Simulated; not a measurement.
# MgAlF5, r2SCAN: a self-consistent calculation at fixed positions

Program: an electronic-structure code (development build), plane waves with its own PAW datasets. The cell is a known structure type with other elements put in, at an estimated volume, with no exact symmetry. It was generated, and needn't be a real material.

## Input

Lengths are in Å, energies in eV and positions fractional. Keys for the starting density, mixing and convergence are left out.

```yaml
crystal:
  lattice:
    - [-0.00432338, -0.03660564, 3.63466785]
    - [3.76289983, -3.1754722, 1.84453026]
    - [3.7340874, 3.13614006, -1.8533985]
  atoms:
    - { symbol: Mg, position: [0.976267, 0.9963, 0.008597] }
    - { symbol: Al, position: [0.999225, 0.492695, 0.493125] }
    - { symbol: F, position: [0.007026, 0.73865, 0.742127] }
    - { symbol: F, position: [0.969122, 0.264501, 0.256031] }
    - { symbol: F, position: [0.486788, 0.503598, 0.488511] }
    - { symbol: F, position: [0.714343, 0.787182, 0.205413] }
    - { symbol: F, position: [0.29158, 0.211657, 0.784366] }
kpoints:
  mp_grid: { grid: [6, 4, 4], shift: [0.5, 0.0, 0.5] }
magnetization:
  spin_polarized: false
scf:
  occupations: { method: cold, width: 0.0161 }
  lower_state_search: "off"
hamiltonian:
  pseudopotentials: { kind: paw }
  xc: r2scan
basis:
  ecutwfc: 500
```

## Result

- Free energy: -6527.5145 eV per cell, -932.5021 eV per atom (its zero depends on the PAW datasets)
- Energy extrapolated to zero smearing: -6527.5145 eV per cell
- Valence electrons: 48
- k-points at the start of the run: 48
- Spin: not polarised

Electrons near each atom are the smooth valence density's integral over a sphere (radii in Å: Mg 1.40, Al 1.40, F 0.96). The spheres may overlap, only waves up to 11 Å⁻¹ are summed, and the values aren't ionic charges.

| Atom | Electrons |
|---|---|
| Mg 1 | 9.19 |
| Al 2 | 4.61 |
| F 3 | 6.80 |
| F 4 | 6.83 |
| F 5 | 6.85 |
| F 6 | 6.80 |
| F 7 | 6.80 |

Long-wave Fourier components of the smooth valence density, as its integral over the cell times exp(-iG·r), in electrons:

| h k l | d, Å | Re | Im |
|---|---|---|---|
| 0 1 0 | 4.837 | 2.45 | 0.32 |
| 0 0 1 | 4.786 | 3.09 | -0.83 |
| 0 1 1 | 3.748 | 14.3 | 0.63 |
| 1 0 -1 | 3.273 | -1.09 | 2.03 |
| 1 1 0 | 3.267 | 1.25 | 1.80 |
| 1 1 -1 | 3.172 | 10.4 | 2.50 |
| 0 1 -1 | 3.137 | 14.5 | 0.14 |
| 1 0 0 | 3.118 | 10.3 | 1.49 |
| 1 2 0 | 2.425 | -10.3 | 0.59 |
| 0 2 0 | 2.418 | -6.77 | 0.24 |
| 1 0 -2 | 2.418 | -10.3 | 1.52 |
| 1 -1 -1 | 2.406 | -9.90 | 0.36 |
| 0 0 2 | 2.393 | -6.75 | -0.64 |
| 1 1 1 | 2.388 | -10.2 | -0.57 |

This state isn't known to be the ground state.
